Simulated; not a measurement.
# SiCo2Mn, PBE: a self-consistent calculation at fixed positions

Program: an electronic-structure code (development build), plane waves with its own PAW datasets. The cell is strained, with displaced atoms. It was generated, and needn't be a real material.

## Input

Lengths are in Å, energies in eV and positions fractional. Keys for the starting density, mixing and convergence are left out.

```yaml
crystal:
  lattice:
    - [0.031187, 2.894176, 2.796963]
    - [2.828967, 0.056008, 2.772143]
    - [2.844447, 2.884836, 0.040527]
  atoms:
    - { symbol: Si, position: [0.538436, 0.491026, 0.416012] }
    - { symbol: Co, position: [0.21566, 0.280688, 0.27748], spin: 3, spin_axis: [0.70207, 0.71204, 0.01] }
    - { symbol: Co, position: [0.791327, 0.820038, 0.716472], spin: -3, spin_axis: [0.70207, 0.71204, 0.01] }
    - { symbol: Mn, position: [0.002844, 0.039159, 0.991806], spin: 4.5, spin_axis: [0.70207, 0.71204, 0.01] }
kpoints:
  mp_grid: { grid: [6, 6, 6], shift: [0.0, 0.0, 0.5] }
magnetization:
  noncollinear: true
  spin_orbit: false
scf:
  occupations: { method: fermi_dirac, width: 0.0215 }
hamiltonian:
  pseudopotentials: { kind: paw }
  xc: pbe
basis:
  ecutwfc: 420
```

## Result

- Free energy: -14787.7294 eV per cell, -3696.9324 eV per atom (its zero depends on the PAW datasets)
- Energy extrapolated to zero smearing: -14787.7281 eV per cell
- Valence electrons: 53
- k-points at the start of the run: 108
- Spin: spinor wavefunctions
- Total spin moment of the cell: about (3.5, 3.5, 0.1) μB

Electrons near each atom are the smooth valence density's integral over a sphere (radii in Å: Si 1.40, Co 1.39, Mn 1.40). The spheres may overlap, only waves up to 11 Å⁻¹ are summed, and the values aren't ionic charges. The spin moments are the program's own, under a smooth weight round each atom that overlaps its neighbours', so an atom can show some of a neighbour's spin and they needn't add up to the total.

| Atom | Electrons | Spin moment (x, y, z), μB |
|---|---|---|
| Si 1 | 4.09 | 0.01, 0.01, 0.00 |
| Co 2 | 17.24 | 0.73, 0.75, 0.01 |
| Co 3 | 17.28 | 0.72, 0.73, 0.01 |
| Mn 4 | 14.98 | 1.94, 1.96, 0.03 |

Long-wave Fourier components of the smooth valence density, as the integral over the cell of the density times exp(-iG·r), in electrons:

| h k l | d, Å | Re | Im |
|---|---|---|---|
| 1 1 1 | 3.299 | 5.20 | -1.41 |
| 1 0 0 | 3.252 | 15.8 | 0.02 |
| 0 0 1 | 3.236 | 4.71 | -0.22 |
| 0 1 0 | 3.213 | 12.3 | -3.76 |
| 1 0 1 | 2.861 | -13.6 | 0.69 |
| 0 1 1 | 2.821 | -12.8 | 5.80 |
| 1 1 0 | 2.764 | -10.9 | 4.79 |
| 1 1 2 | 2.025 | 25.9 | -6.87 |
| 2 1 1 | 2.011 | 23.9 | -7.60 |
| 1 -1 0 | 1.992 | 25.3 | 7.17 |
| 1 2 1 | 1.979 | 21.1 | -14.0 |
| 1 0 -1 | 1.969 | 24.4 | -1.20 |
| 0 1 -1 | 1.965 | 23.8 | -8.01 |
| 2 1 2 | 1.737 | 9.80 | -2.19 |

This state isn't known to be the ground state.
